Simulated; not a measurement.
# Cu4Y2, PBE: a self-consistent calculation at fixed positions

Program: an electronic-structure code (development build), plane waves with its own PAW datasets. The cell matches entry 2310298 of the Crystallography Open Database, at 1.011 times its volume per atom.

## Input

Lengths are in Å, energies in eV and positions fractional. Keys for the starting density, mixing and convergence are left out.

```yaml
crystal:
  lattice:
    - [-2.161871, 3.45809, 3.664842]
    - [4.323741, 0.0, 0.0]
    - [2.161871, 3.45809, -3.664842]
  atoms:
    - { symbol: Cu, position: [0.214, 0.162, 0.89] }
    - { symbol: Cu, position: [0.61, 0.162, 0.286] }
    - { symbol: Cu, position: [0.786, 0.838, 0.11] }
    - { symbol: Cu, position: [0.39, 0.838, 0.714] }
    - { symbol: "Y", position: [0.796, 0.546, 0.704] }
    - { symbol: "Y", position: [0.204, 0.454, 0.296] }
kpoints:
  mp_grid: { grid: [4, 5, 4], shift: [0.5, 0.0, 0.5] }
magnetization:
  spin_polarized: false
scf:
  occupations: { method: fermi_dirac }
  lower_state_search: "off"
hamiltonian:
  pseudopotentials: { kind: paw }
  xc: pbe
basis:
  ecutwfc: 420
```

## Result

- Free energy: -34199.7438 eV per cell, -5699.9573 eV per atom (its zero depends on the PAW datasets)
- Energy extrapolated to zero smearing: -34199.6798 eV per cell
- Valence electrons: 98
- k-points at the start of the run: 26
- Spin: not polarised

Electrons near each atom are the smooth valence density's integral over a sphere (radii in Å: Cu 1.40, Y 1.40). The spheres may overlap, only waves up to 11 Å⁻¹ are summed, and the values aren't ionic charges.

| Atom | Electrons |
|---|---|
| Cu 1 | 18.66 |
| Cu 2 | 18.66 |
| Cu 3 | 18.66 |
| Cu 4 | 18.66 |
| Y 5 | 8.87 |
| Y 6 | 8.87 |

Long-wave Fourier components of the smooth valence density, as its integral over the cell times exp(-iG·r), in electrons:

| h k l | d, Å | Re | Im |
|---|---|---|---|
| 0 0 1 | 5.030 | 14.1 | 0.00 |
| 1 0 0 | 5.030 | -14.1 | 0.00 |
| 0 1 0 | 3.724 | 20.9 | 0.00 |
| 1 -1 -1 | 3.724 | 20.9 | 0.00 |
| 1 0 -1 | 3.665 | -17.5 | 0.00 |
| 1 0 1 | 3.458 | 37.0 | 0.00 |
| 1 -1 -2 | 2.592 | 20.2 | 0.00 |
| 0 1 -1 | 2.592 | 20.2 | 0.00 |
| 1 1 0 | 2.592 | -20.2 | 0.00 |
| 2 -1 -1 | 2.592 | -20.2 | 0.00 |
| 0 1 2 | 2.534 | 30.3 | 0.00 |
| 1 1 1 | 2.534 | 30.3 | 0.00 |
| 1 -1 1 | 2.534 | 30.3 | 0.00 |
| 2 -1 0 | 2.534 | 30.3 | 0.00 |

This state isn't known to be the ground state.
